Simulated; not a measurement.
# Si3Mo10B3, a composed functional: a self-consistent calculation at fixed positions

Program: an electronic-structure code (development build), plane waves with its own PAW datasets. The cell is a crystal's, with a point defect. It was generated, and needn't be a real material.

## Input

Lengths are in Å, energies in eV and positions fractional. Keys for the starting density, mixing and convergence are left out.

```yaml
crystal:
  lattice:
    - [-0.045494, 5.884462, 0.023285]
    - [5.990459, -0.045494, 0.018903]
    - [2.955142, 2.898124, -5.444562]
  atoms:
    - { symbol: Si, position: [0.248941, 0.25593, 0.496917] }
    - { symbol: Si, position: [0.751044, 0.749052, 0.494648] }
    - { symbol: Mo, position: [0.814038, 0.302613, 0.713972] }
    - { symbol: Mo, position: [0.303268, 0.479876, 0.722584] }
    - { symbol: Mo, position: [0.497045, 0.979791, 0.711061] }
    - { symbol: Mo, position: [0.983327, 0.793198, 0.728088] }
    - { symbol: Mo, position: [0.692864, 0.515825, 0.271023] }
    - { symbol: Mo, position: [0.20394, 0.725667, 0.280032] }
    - { symbol: Mo, position: [0.017449, 0.182388, 0.300862] }
    - { symbol: Mo, position: [0.503177, 0.995331, 0.288989] }
    - { symbol: Mo, position: [0.003654, 0.99005, 0.989703] }
    - { symbol: Mo, position: [0.495706, 0.520734, 0.992049] }
    - { symbol: B, position: [0.867236, 0.391296, 0.988293] }
    - { symbol: B, position: [0.363655, 0.118901, 0.004579] }
    - { symbol: B, position: [0.129613, 0.617154, 0.987724] }
    - { symbol: Si, position: [0.609677, 0.872746, 0.993887] }
kpoints:
  mp_grid: { grid: [4, 4, 4], shift: [0.5, 0.5, 0.0] }
magnetization:
  spin_polarized: false
scf:
  occupations: { method: fermi_dirac }
  lower_state_search: "off"
hamiltonian:
  pseudopotentials: { kind: paw }
  xc: { exchange: { b88: 0.15, rpw86: 0.85 }, correlation: pbe }
basis:
  ecutwfc: 420
```

## Result

- Free energy: -52343.4909 eV per cell, -3271.4682 eV per atom (its zero depends on the PAW datasets)
- Energy extrapolated to zero smearing: -52343.3366 eV per cell
- Valence electrons: 161
- k-points at the start of the run: 32
- Spin: not polarised

Electrons near each atom are the smooth valence density's integral over a sphere (radii in Å: Si 1.40, Mo 1.40, B 1.15). The spheres may overlap, only waves up to 11 Å⁻¹ are summed, and the values aren't ionic charges.

| Atom | Electrons |
|---|---|
| Si 1 | 4.30 |
| Si 2 | 4.32 |
| Mo 3 | 13.11 |
| Mo 4 | 13.09 |
| Mo 5 | 13.27 |
| Mo 6 | 13.30 |
| Mo 7 | 13.14 |
| Mo 8 | 13.37 |
| Mo 9 | 12.97 |
| Mo 10 | 13.21 |
| Mo 11 | 13.27 |
| Mo 12 | 13.45 |
| B 13 | 3.23 |
| B 14 | 3.35 |
| B 15 | 3.30 |
| Si 16 | 5.86 |

Long-wave Fourier components of the smooth valence density, as its integral over the cell times exp(-iG·r), in electrons:

| h k l | d, Å | Re | Im |
|---|---|---|---|
| 0 0 1 | 5.465 | 8.37 | 1.89 |
| 0 1 0 | 5.267 | 2.41 | 5.24 |
| 0 1 1 | 5.239 | -0.47 | 1.02 |
| 1 0 0 | 5.198 | -0.60 | -1.13 |
| 1 0 1 | 5.164 | -2.30 | 2.06 |
| 1 -1 0 | 4.230 | -2.30 | 1.05 |
| 1 1 1 | 4.166 | -6.73 | -1.01 |
| 1 -1 -1 | 3.347 | 18.2 | -1.12 |
| 1 -1 1 | 3.343 | 12.8 | -1.81 |
| 1 1 0 | 3.329 | 16.1 | -3.89 |
| 1 1 2 | 3.297 | 13.4 | 3.53 |
| 0 1 -1 | 3.122 | -3.69 | 5.24 |
| 1 0 -1 | 3.109 | 1.22 | -2.09 |
| 0 1 2 | 3.104 | -0.80 | 1.05 |

This state isn't known to be the ground state.
